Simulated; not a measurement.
# Tl2Na2, a composed functional: a self-consistent calculation at fixed positions

Program: an electronic-structure code (development build), plane waves with its own PAW datasets. The cell is a known structure type with other elements put in, at an estimated volume, with no exact symmetry. It was generated, and needn't be a real material.

## Input

Lengths are in Å, energies in eV and positions fractional. Keys for the starting density, mixing and convergence are left out.

```yaml
crystal:
  lattice:
    - [0.0132971, 3.70284235, 3.67222928]
    - [3.69003135, 7.665e-05, 3.68545074]
    - [3.67212641, 3.69815786, 0.01798159]
  atoms:
    - { symbol: Tl, position: [0.520657, 0.505975, 0.494423] }
    - { symbol: Tl, position: [0.764422, 0.754485, 0.740567] }
    - { symbol: Na, position: [0.986609, 0.98228, 0.005391] }
    - { symbol: Na, position: [0.251407, 0.273669, 0.248548] }
kpoints:
  mp_grid: { grid: [4, 4, 4], shift: [0.5, 0.5, 0.0] }
magnetization:
  spin_polarized: false
scf:
  occupations: { method: fermi_dirac }
  lower_state_search: "off"
hamiltonian:
  pseudopotentials: { kind: paw }
  xc: { exchange: r2scan, correlation: pbe }
basis:
  ecutwfc: 500
```

## Result

- Free energy: -25891.2794 eV per cell, -6472.8199 eV per atom (its zero depends on the PAW datasets)
- Energy extrapolated to zero smearing: -25891.2650 eV per cell
- Valence electrons: 44
- k-points at the start of the run: 32
- Spin: not polarised

Electrons near each atom are the smooth valence density's integral over a sphere (radii in Å: Tl 1.40, Na 1.40). The spheres may overlap, only waves up to 11 Å⁻¹ are summed, and the values aren't ionic charges.

| Atom | Electrons |
|---|---|
| Tl 1 | 11.32 |
| Tl 2 | 11.32 |
| Na 3 | 8.29 |
| Na 4 | 8.28 |

Long-wave Fourier components of the smooth valence density, as its integral over the cell times exp(-iG·r), in electrons:

| h k l | d, Å | Re | Im |
|---|---|---|---|
| 1 1 1 | 4.263 | -1.36 | 0.49 |
| 0 1 0 | 4.263 | -2.76 | 3.14 |
| 1 0 0 | 4.242 | -1.02 | 3.66 |
| 0 0 1 | 4.235 | -2.33 | 1.25 |
| 1 0 1 | 3.700 | -0.04 | -0.18 |
| 0 1 1 | 3.674 | 0.05 | 1.27 |
| 1 1 0 | 3.670 | -0.11 | 2.11 |
| 1 -1 0 | 2.609 | 24.0 | -0.20 |
| 1 2 1 | 2.608 | 23.5 | -1.64 |
| 2 1 1 | 2.607 | 23.6 | -1.83 |
| 1 1 2 | 2.606 | 23.9 | -0.64 |
| 0 1 -1 | 2.604 | 23.9 | -1.01 |
| 1 0 -1 | 2.586 | 23.7 | -1.18 |
| 2 1 2 | 2.230 | 0.73 | 1.12 |

This state isn't known to be the ground state.
